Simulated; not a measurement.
# Cl2F8Cu4As2, a composed functional: a self-consistent calculation at fixed positions

Program: an electronic-structure code (development build), plane waves with its own PAW datasets. The cell is a known structure type with other elements put in, at an estimated volume. It was generated, and needn't be a real material.

## Input

Lengths are in Å, energies in eV and positions fractional. Keys for the starting density, mixing and convergence are left out.

```yaml
crystal:
  lattice:
    - [7.099605, 0.0, 0.0]
    - [0.0, 6.802282, 0.0]
    - [-0.099458, 0.0, 5.087579]
  atoms:
    - { symbol: Cl, position: [0.2426, 0.25, 0.8376] }
    - { symbol: Cl, position: [0.7574, 0.75, 0.1624] }
    - { symbol: F, position: [0.199, 0.5454, 0.3062] }
    - { symbol: F, position: [0.801, 0.0454, 0.6938] }
    - { symbol: F, position: [0.801, 0.4546, 0.6938] }
    - { symbol: F, position: [0.199, 0.9546, 0.3062] }
    - { symbol: Cu, position: [0.0, 0.0, 0.0] }
    - { symbol: Cu, position: [0.0, 0.5, 0.0] }
    - { symbol: F, position: [0.4496, 0.75, 0.6697] }
    - { symbol: F, position: [0.5504, 0.25, 0.3303] }
    - { symbol: F, position: [0.0636, 0.75, 0.7582] }
    - { symbol: F, position: [0.9364, 0.25, 0.2418] }
    - { symbol: Cu, position: [0.2735, 0.25, 0.3538] }
    - { symbol: Cu, position: [0.7265, 0.75, 0.6462] }
    - { symbol: As, position: [0.2471, 0.75, 0.5085] }
    - { symbol: As, position: [0.7529, 0.25, 0.4915] }
kpoints:
  mp_grid: { grid: [3, 3, 4], shift: [0.0, 0.5, 0.0] }
magnetization:
  spin_polarized: false
scf:
  occupations: { method: fermi_dirac, width: 0.0564 }
  lower_state_search: "off"
hamiltonian:
  pseudopotentials: { kind: paw }
  xc:
    exchange: { pbe: { weight: 1.0, kappa: 1.298, mu: 0.2184 } }
    correlation: lda
basis:
  ecutwfc: 420
```

## Result

- Free energy: -45181.1078 eV per cell, -2823.8192 eV per atom (its zero depends on the PAW datasets)
- Energy extrapolated to zero smearing: -45181.1078 eV per cell
- Valence electrons: 176
- k-points at the start of the run: 14
- Spin: not polarised

Electrons near each atom are the smooth valence density's integral over a sphere (radii in Å: Cl 1.28, F 0.96, Cu 1.40, As 1.40). The spheres may overlap, only waves up to 11 Å⁻¹ are summed, and the values aren't ionic charges.

| Atom | Electrons |
|---|---|
| Cl 1 | 6.30 |
| Cl 2 | 6.30 |
| F 3 | 6.85 |
| F 4 | 6.85 |
| F 5 | 6.85 |
| F 6 | 6.85 |
| Cu 7 | 18.43 |
| Cu 8 | 18.43 |
| F 9 | 6.90 |
| F 10 | 6.90 |
| F 11 | 6.80 |
| F 12 | 6.80 |
| Cu 13 | 18.53 |
| Cu 14 | 18.53 |
| As 15 | 16.13 |
| As 16 | 16.13 |

Long-wave Fourier components of the smooth valence density, as its integral over the cell times exp(-iG·r), in electrons:

| h k l | d, Å | Re | Im |
|---|---|---|---|
| 1 0 0 | 7.098 | 39.7 | 0.00 |
| 0 0 1 | 5.088 | -19.9 | 0.00 |
| 1 1 0 | 4.911 | -4.22 | 0.00 |
| 1 -1 0 | 4.911 | 4.22 | 0.00 |
| 1 0 -1 | 4.174 | 68.6 | 0.00 |
| 1 0 1 | 4.097 | 9.08 | 0.00 |
| 0 1 1 | 4.074 | -35.1 | 0.00 |
| 0 1 -1 | 4.074 | 35.1 | 0.00 |
| 1 1 -1 | 3.558 | -16.0 | 0.00 |
| 1 -1 -1 | 3.558 | 16.0 | 0.00 |
| 2 0 0 | 3.549 | -30.1 | 0.00 |
| 1 1 1 | 3.510 | -6.12 | 0.00 |
| 1 -1 1 | 3.510 | 6.12 | 0.00 |
| 0 2 0 | 3.401 | -33.2 | 0.00 |

This state isn't known to be the ground state.
